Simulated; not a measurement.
# Ti2O2, PBE +U: a self-consistent calculation at fixed positions

Program: an electronic-structure code (development build), plane waves with its own PAW datasets. The cell is a known structure type with other elements put in, at an estimated volume. It was generated, and needn't be a real material.

## Input

Lengths are in Å, energies in eV and positions fractional. Keys for the starting density, mixing and convergence are left out.

```yaml
crystal:
  lattice:
    - [2.26688638, 2.26688638, 0.0]
    - [-2.26688638, 2.26688638, 0.0]
    - [0.0, 0.0, 4.53377275]
  atoms:
    - { symbol: Ti, position: [0.0, 0.0, 0.0], spin: 2.0 }
    - { symbol: Ti, position: [0.5, 0.5, 0.5], spin: 2.0 }
    - { symbol: O, position: [0.0, 0.0, 0.5] }
    - { symbol: O, position: [0.5, 0.5, 0.0] }
kpoints:
  mp_grid: { grid: [6, 6, 4], shift: [0.0, 0.0, 0.0] }
magnetization:
  spin_polarized: true
scf:
  occupations: { method: fermi_dirac }
hamiltonian:
  pseudopotentials: { kind: paw }
  xc: pbe
  hubbard:
    projectors: all-electron-ortho-atomic
    sites: [{ species: Ti, l: d, u_eff: 2.63 }]
basis:
  ecutwfc: 420
```

## Result

- Free energy: -6134.3087 eV per cell, -1533.5772 eV per atom (its zero depends on the PAW datasets)
- Energy extrapolated to zero smearing: -6134.3070 eV per cell
- Valence electrons: 36
- k-points at the start of the run: 76 (the crystal's symmetry wasn't imposed)
- Spin: collinear
- Total spin moment of the cell: about 0.0 μB

Electrons near each atom are the smooth valence density's integral over a sphere (radii in Å: Ti 1.40, O 0.95). The spheres may overlap, only waves up to 11 Å⁻¹ are summed, and the values aren't ionic charges. The spin moments are the program's own, from other spheres that don't overlap.

| Atom | Electrons | Spin moment, μB |
|---|---|---|
| Ti 1 | 10.92 | -1.33 |
| Ti 2 | 10.92 | 1.33 |
| O 3 | 5.71 | 0.00 |
| O 4 | 5.71 | 0.00 |

Long-wave Fourier components of the smooth valence density, as its integral over the cell times exp(-iG·r), in electrons:

| h k l | d, Å | Re | Im |
|---|---|---|---|
| 0 1 1 | 2.618 | 5.11 | 0.00 |
| 0 1 -1 | 2.618 | 4.95 | 0.00 |
| 1 0 1 | 2.618 | 4.97 | 0.00 |
| 1 0 -1 | 2.618 | 4.97 | 0.00 |
| 1 1 0 | 2.267 | 18.6 | 0.00 |
| 1 -1 0 | 2.267 | 18.6 | 0.00 |
| 0 0 2 | 2.267 | 18.3 | 0.00 |
| 0 2 0 | 1.603 | 11.2 | 0.00 |
| 2 0 0 | 1.603 | 10.9 | 0.00 |
| 1 1 2 | 1.603 | 11.3 | 0.00 |
| 1 1 -2 | 1.603 | 10.9 | 0.00 |
| 1 -1 2 | 1.603 | 10.9 | 0.00 |
| 1 -1 -2 | 1.603 | 11.3 | 0.00 |
| 1 2 1 | 1.367 | 2.12 | 0.00 |

This state isn't known to be the ground state.
